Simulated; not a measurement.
# Bi2Na6, r2SCAN: a self-consistent calculation at fixed positions

Program: an electronic-structure code (development build), plane waves with its own PAW datasets. The cell is disordered. It was generated, and needn't be a real material.

## Input

Lengths are in Å, energies in eV and positions fractional. Keys for the starting density, mixing and convergence are left out.

```yaml
crystal:
  lattice:
    - [5.984382, -0.961357, 0.243538]
    - [-0.106824, 7.10658, -1.726491]
    - [-0.525564, -1.084129, 6.291872]
  atoms:
    - { symbol: Bi, position: [0.696278, 0.44027, 0.298727] }
    - { symbol: Bi, position: [0.606907, 0.778952, 0.122453] }
    - { symbol: Na, position: [0.514653, 0.828331, 0.629639] }
    - { symbol: Na, position: [0.115056, 0.88395, 0.324079] }
    - { symbol: Na, position: [0.801714, 0.287725, 0.750073] }
    - { symbol: Na, position: [0.002267, 0.762141, 0.778764] }
    - { symbol: Na, position: [0.290603, 0.224037, 0.9019] }
    - { symbol: Na, position: [0.201147, 0.37099, 0.441312] }
kpoints:
  mp_grid: { grid: [3, 3, 3], shift: [0.0, 0.5, 0.5] }
magnetization:
  spin_polarized: false
scf:
  occupations: { method: fermi_dirac }
  lower_state_search: "off"
hamiltonian:
  pseudopotentials: { kind: paw }
  xc: r2scan
basis:
  ecutwfc: 500
```

## Result

- Free energy: -33754.9109 eV per cell, -4219.3639 eV per atom (its zero depends on the PAW datasets)
- Energy extrapolated to zero smearing: -33754.8926 eV per cell
- Valence electrons: 84
- k-points at the start of the run: 14
- Spin: not polarised

Electrons near each atom are the smooth valence density's integral over a sphere (radii in Å: Bi 1.40, Na 1.40). The spheres may overlap, only waves up to 11 Å⁻¹ are summed, and the values aren't ionic charges.

| Atom | Electrons |
|---|---|
| Bi 1 | 12.87 |
| Bi 2 | 12.83 |
| Na 3 | 8.28 |
| Na 4 | 8.25 |
| Na 5 | 8.21 |
| Na 6 | 8.27 |
| Na 7 | 8.26 |
| Na 8 | 8.25 |

Long-wave Fourier components of the smooth valence density, as the integral over the cell of the density times exp(-iG·r), in electrons:

| h k l | d, Å | Re | Im |
|---|---|---|---|
| 0 1 0 | 6.583 | -5.35 | 6.91 |
| 1 0 0 | 5.943 | -5.01 | 7.21 |
| 0 0 1 | 5.859 | -3.41 | -4.34 |
| 0 1 -1 | 5.657 | -0.08 | -5.02 |
| 1 -1 0 | 4.929 | 6.53 | -5.36 |
| 1 0 -1 | 4.383 | -9.03 | -2.51 |
| 1 -1 1 | 4.274 | 3.12 | -11.4 |
| 1 1 0 | 4.029 | -4.70 | -13.4 |
| 1 0 1 | 3.989 | -0.81 | 10.4 |
| 1 1 -1 | 3.941 | 2.19 | 6.07 |
| 0 1 1 | 3.697 | 9.85 | 8.07 |
| 0 2 -1 | 3.546 | -22.6 | 5.92 |
| 1 -1 -1 | 3.413 | 10.4 | 7.06 |
| 0 2 0 | 3.292 | -24.5 | 30.4 |

This state isn't known to be the ground state.
